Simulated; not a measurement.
# TlPr3, a composed functional: a self-consistent calculation at fixed positions

Program: an electronic-structure code (development build), plane waves with its own PAW datasets. The cell matches entry 1537799 of the Crystallography Open Database, at 1.024 times its volume per atom.

## Input

Lengths are in Å, energies in eV and positions fractional. Keys for the starting density, mixing and convergence are left out.

```yaml
crystal:
  lattice:
    - [4.965338, 0.0, 0.0]
    - [0.0, 4.965338, 0.0]
    - [0.0, 0.0, 4.965338]
  atoms:
    - { symbol: Tl, position: [0.0, 0.0, 0.0] }
    - { symbol: Pr, position: [0.0, 0.5, 0.5] }
    - { symbol: Pr, position: [0.5, 0.0, 0.5] }
    - { symbol: Pr, position: [0.5, 0.5, 0.0] }
kpoints:
  mp_grid: { grid: [4, 4, 4], shift: [0.0, 0.0, 0.0] }
magnetization:
  spin_polarized: false
scf:
  occupations: { method: fermi_dirac }
  lower_state_search: "off"
hamiltonian:
  pseudopotentials: { kind: paw }
  xc:
    exchange: { pbe: { weight: 1.0, kappa: 1.282, mu: 0.1941 } }
    correlation: pbesol
basis:
  ecutwfc: 420
```

## Result

- Free energy: -32200.6349 eV per cell, -8050.1587 eV per atom (its zero depends on the PAW datasets)
- Energy extrapolated to zero smearing: -32200.0500 eV per cell
- Valence electrons: 52
- k-points at the start of the run: 10
- Spin: not polarised

Electrons near each atom are the smooth valence density's integral over a sphere (radii in Å: Tl 1.40, Pr 1.40). The spheres may overlap, only waves up to 11 Å⁻¹ are summed, and the values aren't ionic charges.

| Atom | Electrons |
|---|---|
| Tl 1 | 11.38 |
| Pr 2 | 10.49 |
| Pr 3 | 10.49 |
| Pr 4 | 10.49 |

Long-wave Fourier components of the smooth valence density, as its integral over the cell times exp(-iG·r), in electrons:

| h k l | d, Å | Re | Im |
|---|---|---|---|
| 0 0 1 | 4.965 | 0.92 | 0.00 |
| 0 1 0 | 4.965 | 0.92 | 0.00 |
| 1 0 0 | 4.965 | 0.92 | 0.00 |
| 0 1 1 | 3.511 | 1.34 | 0.00 |
| 0 1 -1 | 3.511 | 1.34 | 0.00 |
| 1 0 1 | 3.511 | 1.34 | 0.00 |
| 1 0 -1 | 3.511 | 1.34 | 0.00 |
| 1 1 0 | 3.511 | 1.34 | 0.00 |
| 1 -1 0 | 3.511 | 1.34 | 0.00 |
| 1 1 1 | 2.867 | 22.1 | 0.00 |
| 1 1 -1 | 2.867 | 22.1 | 0.00 |
| 1 -1 1 | 2.867 | 22.1 | 0.00 |
| 1 -1 -1 | 2.867 | 22.1 | 0.00 |
| 0 0 2 | 2.483 | 17.6 | 0.00 |

This state isn't known to be the ground state.
